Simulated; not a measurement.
# Se3, PBEsol: a self-consistent calculation at fixed positions

Program: an electronic-structure code (development build), plane waves with its own PAW datasets. The cell is a known structure type with other elements put in, at an estimated volume, with no exact symmetry. It was generated, and needn't be a real material.

## Input

Lengths are in Å, energies in eV and positions fractional. Keys for the starting density, mixing and convergence are left out.

```yaml
crystal:
  lattice:
    - [-0.02760566, 4.17787122, 0.00565777]
    - [3.67899692, -2.11358267, -0.00808862]
    - [-0.10800665, -0.00396163, -3.44326359]
  atoms:
    - { symbol: Se, position: [0.352302, 0.66359, 0.351552] }
    - { symbol: Se, position: [0.700067, 0.35389, 0.688229] }
    - { symbol: Se, position: [0.980116, 0.004421, 0.010893] }
kpoints:
  mp_grid: { grid: [5, 5, 5], shift: [0.0, 0.0, 0.0] }
magnetization:
  spin_polarized: false
scf:
  occupations: { method: fermi_dirac, width: 0.1318 }
  lower_state_search: "off"
hamiltonian:
  pseudopotentials: { kind: paw }
  xc: pbesol
basis:
  ecutwfc: 420
```

## Result

- Free energy: -16271.6183 eV per cell, -5423.8728 eV per atom (its zero depends on the PAW datasets)
- Energy extrapolated to zero smearing: -16271.5863 eV per cell
- Valence electrons: 48
- k-points at the start of the run: 63
- Spin: not polarised

Electrons near each atom are the smooth valence density's integral over a sphere (radii in Å: Se 1.40). The spheres may overlap, only waves up to 11 Å⁻¹ are summed, and the values aren't ionic charges.

| Atom | Electrons |
|---|---|
| Se 1 | 15.03 |
| Se 2 | 15.03 |
| Se 3 | 15.03 |

Long-wave Fourier components of the smooth valence density, as its integral over the cell times exp(-iG·r), in electrons:

| h k l | d, Å | Re | Im |
|---|---|---|---|
| 0 1 0 | 3.663 | -1.49 | 0.41 |
| 1 -1 0 | 3.650 | 0.53 | 3.07 |
| 1 0 0 | 3.608 | 1.00 | 3.27 |
| 0 0 1 | 3.443 | 0.27 | 0.62 |
| 0 1 -1 | 2.547 | 1.09 | -0.21 |
| 1 -1 1 | 2.521 | 28.1 | -3.63 |
| 1 0 -1 | 2.513 | 28.4 | 1.08 |
| 1 -1 -1 | 2.489 | -0.87 | 1.91 |
| 0 1 1 | 2.472 | 27.8 | -4.26 |
| 1 0 1 | 2.470 | -0.48 | 3.46 |
| 1 -2 0 | 2.121 | 24.5 | 0.59 |
| 1 1 0 | 2.096 | 24.0 | -2.74 |
| 2 -1 0 | 2.089 | 23.5 | -2.17 |
| 0 2 0 | 1.832 | 1.94 | 0.18 |

This state isn't known to be the ground state.
